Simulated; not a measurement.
# Pt3Lu, PBE: a self-consistent calculation at fixed positions

Program: an electronic-structure code (development build), plane waves with its own PAW datasets. The cell is strained, with displaced atoms. It was generated, and needn't be a real material.

## Input

Lengths are in Å, energies in eV and positions fractional. Keys for the starting density, mixing and convergence are left out.

```yaml
crystal:
  lattice:
    - [4.096938, -0.001938, 0.001134]
    - [-0.001938, 4.093096, 0.000538]
    - [0.001134, 0.000538, 4.091257]
  atoms:
    - { symbol: Pt, position: [0.982354, 0.47212, 0.492476] }
    - { symbol: Pt, position: [0.445516, 0.08897, 0.470493] }
    - { symbol: Pt, position: [0.500529, 0.455535, 0.975493] }
    - { symbol: Lu, position: [0.908537, 0.020379, 0.023169] }
kpoints:
  mp_grid: { grid: [5, 5, 5], shift: [0.0, 0.0, 0.0] }
magnetization:
  spin_polarized: false
scf:
  occupations: { method: fermi_dirac }
  lower_state_search: "off"
hamiltonian:
  pseudopotentials: { kind: paw }
  xc: pbe
basis:
  ecutwfc: 420
```

## Result

- Free energy: -52303.5089 eV per cell, -13075.8772 eV per atom (its zero depends on the PAW datasets)
- Energy extrapolated to zero smearing: -52303.4675 eV per cell
- Valence electrons: 79
- k-points at the start of the run: 63
- Spin: not polarised

Electrons near each atom are the smooth valence density's integral over a sphere (radii in Å: Pt 1.40, Lu 1.40). The spheres may overlap, only waves up to 11 Å⁻¹ are summed, and the values aren't ionic charges.

| Atom | Electrons |
|---|---|
| Pt 1 | 17.14 |
| Pt 2 | 17.28 |
| Pt 3 | 17.22 |
| Lu 4 | 23.32 |

Long-wave Fourier components of the smooth valence density, as its integral over the cell times exp(-iG·r), in electrons:

| h k l | d, Å | Re | Im |
|---|---|---|---|
| 1 0 0 | 4.097 | 3.90 | 7.91 |
| 0 1 0 | 4.093 | 4.94 | -15.9 |
| 0 0 1 | 4.091 | 6.30 | -4.00 |
| 1 -1 0 | 2.897 | 5.89 | 0.43 |
| 1 0 1 | 2.896 | 3.63 | 9.11 |
| 1 1 0 | 2.894 | 5.00 | 9.40 |
| 1 0 -1 | 2.894 | 2.18 | 13.8 |
| 0 1 1 | 2.894 | 7.15 | -2.89 |
| 0 1 -1 | 2.893 | 9.11 | 7.39 |
| 1 -1 1 | 2.365 | 32.6 | 13.8 |
| 1 -1 -1 | 2.364 | 31.5 | 11.9 |
| 1 1 1 | 2.363 | 37.5 | 10.2 |
| 1 1 -1 | 2.362 | 35.9 | 7.88 |
| 2 0 0 | 2.049 | 23.5 | 17.3 |

This state isn't known to be the ground state.
